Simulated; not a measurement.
# P4Pd4Sr2, PBE: a self-consistent calculation at fixed positions

Program: an electronic-structure code (development build), plane waves with its own PAW datasets. The cell is strained, with displaced atoms. It was generated, and needn't be a real material.

## Input

Lengths are in Å, energies in eV and positions fractional. Keys for the starting density, mixing and convergence are left out.

```yaml
crystal:
  lattice:
    - [-2.176371, 2.106465, 4.877751]
    - [4.312768, -0.047295, 0.003195]
    - [2.08178, 6.404793, -4.956291]
  atoms:
    - { symbol: P, position: [0.037093, 0.408777, 0.284936] }
    - { symbol: P, position: [0.539369, 0.385069, 0.797753] }
    - { symbol: P, position: [0.419818, 0.54826, 0.23191] }
    - { symbol: P, position: [0.909414, 0.623139, 0.685416] }
    - { symbol: Pd, position: [0.151627, 0.303912, 0.640032] }
    - { symbol: Pd, position: [0.636414, 0.294667, 0.129471] }
    - { symbol: Pd, position: [0.418267, 0.691935, 0.869679] }
    - { symbol: Pd, position: [0.834223, 0.800371, 0.352232] }
    - { symbol: Sr, position: [0.997318, 0.994071, 0.985152] }
    - { symbol: Sr, position: [0.495786, 0.965663, 0.526784] }
kpoints:
  mp_grid: { grid: [4, 5, 3], shift: [0.5, 0.0, 0.5] }
magnetization:
  spin_polarized: false
scf:
  occupations: { method: fermi_dirac }
  lower_state_search: "off"
hamiltonian:
  pseudopotentials: { kind: paw }
  xc: pbe
basis:
  ecutwfc: 420
```

## Result

- Free energy: -38008.0460 eV per cell, -3800.8046 eV per atom (its zero depends on the PAW datasets)
- Energy extrapolated to zero smearing: -38007.9754 eV per cell
- Valence electrons: 112
- k-points at the start of the run: 30
- Spin: not polarised

Electrons near each atom are the smooth valence density's integral over a sphere (radii in Å: P 1.39, Pd 1.40, Sr 1.40). The spheres may overlap, only waves up to 11 Å⁻¹ are summed, and the values aren't ionic charges.

| Atom | Electrons |
|---|---|
| P 1 | 4.96 |
| P 2 | 5.71 |
| P 3 | 4.92 |
| P 4 | 4.59 |
| Pd 5 | 17.64 |
| Pd 6 | 17.59 |
| Pd 7 | 17.77 |
| Pd 8 | 17.53 |
| Sr 9 | 8.12 |
| Sr 10 | 8.18 |

Long-wave Fourier components of the smooth valence density, as its integral over the cell times exp(-iG·r), in electrons:

| h k l | d, Å | Re | Im |
|---|---|---|---|
| 0 0 1 | 7.857 | 1.43 | 1.43 |
| 1 0 0 | 5.135 | -6.93 | 5.02 |
| 1 0 -1 | 4.898 | -43.8 | 5.77 |
| 0 1 0 | 3.948 | -6.10 | 0.74 |
| 1 -1 -1 | 3.945 | 14.7 | -4.94 |
| 0 0 2 | 3.929 | -5.90 | -1.15 |
| 1 0 1 | 3.876 | 12.6 | -0.23 |
| 1 -1 0 | 3.800 | 12.8 | 10.4 |
| 0 1 1 | 3.737 | -4.41 | -6.85 |
| 1 0 -2 | 3.584 | 3.17 | 1.35 |
| 0 1 -1 | 3.350 | -5.34 | 3.47 |
| 1 -1 -2 | 3.303 | 5.98 | -13.0 |
| 1 -1 1 | 3.062 | -26.4 | -4.64 |
| 0 1 2 | 2.996 | -27.2 | 6.05 |

This state isn't known to be the ground state.
